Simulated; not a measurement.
# Sr2InTaN6, PBE: a self-consistent calculation at fixed positions

Program: an electronic-structure code (development build), plane waves with its own PAW datasets. The cell is a known structure type with other elements put in, at an estimated volume. It was generated, and needn't be a real material.

## Input

Lengths are in Å, energies in eV and positions fractional. Keys for the starting density, mixing and convergence are left out.

```yaml
crystal:
  lattice:
    - [0.0, 4.108752, 4.108752]
    - [4.108752, 0.0, 4.108752]
    - [4.108752, 4.108752, 0.0]
  atoms:
    - { symbol: Sr, position: [0.25, 0.25, 0.25] }
    - { symbol: Sr, position: [0.75, 0.75, 0.75] }
    - { symbol: In, position: [0.0, 0.0, 0.0] }
    - { symbol: Ta, position: [0.5, 0.5, 0.5] }
    - { symbol: "N", position: [0.7451, 0.2549, 0.2549] }
    - { symbol: "N", position: [0.2549, 0.7451, 0.2549] }
    - { symbol: "N", position: [0.2549, 0.7451, 0.7451] }
    - { symbol: "N", position: [0.7451, 0.2549, 0.7451] }
    - { symbol: "N", position: [0.2549, 0.2549, 0.7451] }
    - { symbol: "N", position: [0.7451, 0.7451, 0.2549] }
kpoints:
  mp_grid: { grid: [4, 4, 4], shift: [0.0, 0.0, 0.0] }
magnetization:
  spin_polarized: false
scf:
  occupations: { method: fermi_dirac }
  lower_state_search: "off"
hamiltonian:
  pseudopotentials: { kind: paw }
  xc: pbe
basis:
  ecutwfc: 420
```

## Result

- Free energy: -24920.4527 eV per cell, -2492.0453 eV per atom (its zero depends on the PAW datasets)
- Energy extrapolated to zero smearing: -24920.3142 eV per cell
- Valence electrons: 76
- k-points at the start of the run: 8
- Spin: not polarised

Electrons near each atom are the smooth valence density's integral over a sphere (radii in Å: Sr 1.40, In 1.40, Ta 1.40, N 1.02). The spheres may overlap, only waves up to 11 Å⁻¹ are summed, and the values aren't ionic charges.

| Atom | Electrons |
|---|---|
| Sr 1 | 8.03 |
| Sr 2 | 8.03 |
| In 3 | 12.22 |
| Ta 4 | 12.10 |
| N 5 | 4.75 |
| N 6 | 4.75 |
| N 7 | 4.75 |
| N 8 | 4.75 |
| N 9 | 4.75 |
| N 10 | 4.75 |

Long-wave Fourier components of the smooth valence density, as its integral over the cell times exp(-iG·r), in electrons:

| h k l | d, Å | Re | Im |
|---|---|---|---|
| 0 0 1 | 4.744 | -0.25 | 0.00 |
| 0 1 0 | 4.744 | -0.25 | 0.00 |
| 1 0 0 | 4.744 | -0.25 | 0.00 |
| 1 1 1 | 4.744 | -0.25 | 0.00 |
| 0 1 1 | 4.109 | 13.7 | 0.00 |
| 1 0 1 | 4.109 | 13.7 | 0.00 |
| 1 1 0 | 4.109 | 13.7 | 0.00 |
| 1 2 1 | 2.905 | 15.8 | 0.00 |
| 2 1 1 | 2.905 | 15.8 | 0.00 |
| 0 1 -1 | 2.905 | 15.8 | 0.00 |
| 1 0 -1 | 2.905 | 15.8 | 0.00 |
| 1 1 2 | 2.905 | 15.8 | 0.00 |
| 1 -1 0 | 2.905 | 15.8 | 0.00 |
| 1 2 2 | 2.478 | 1.43 | 0.00 |

This state isn't known to be the ground state.
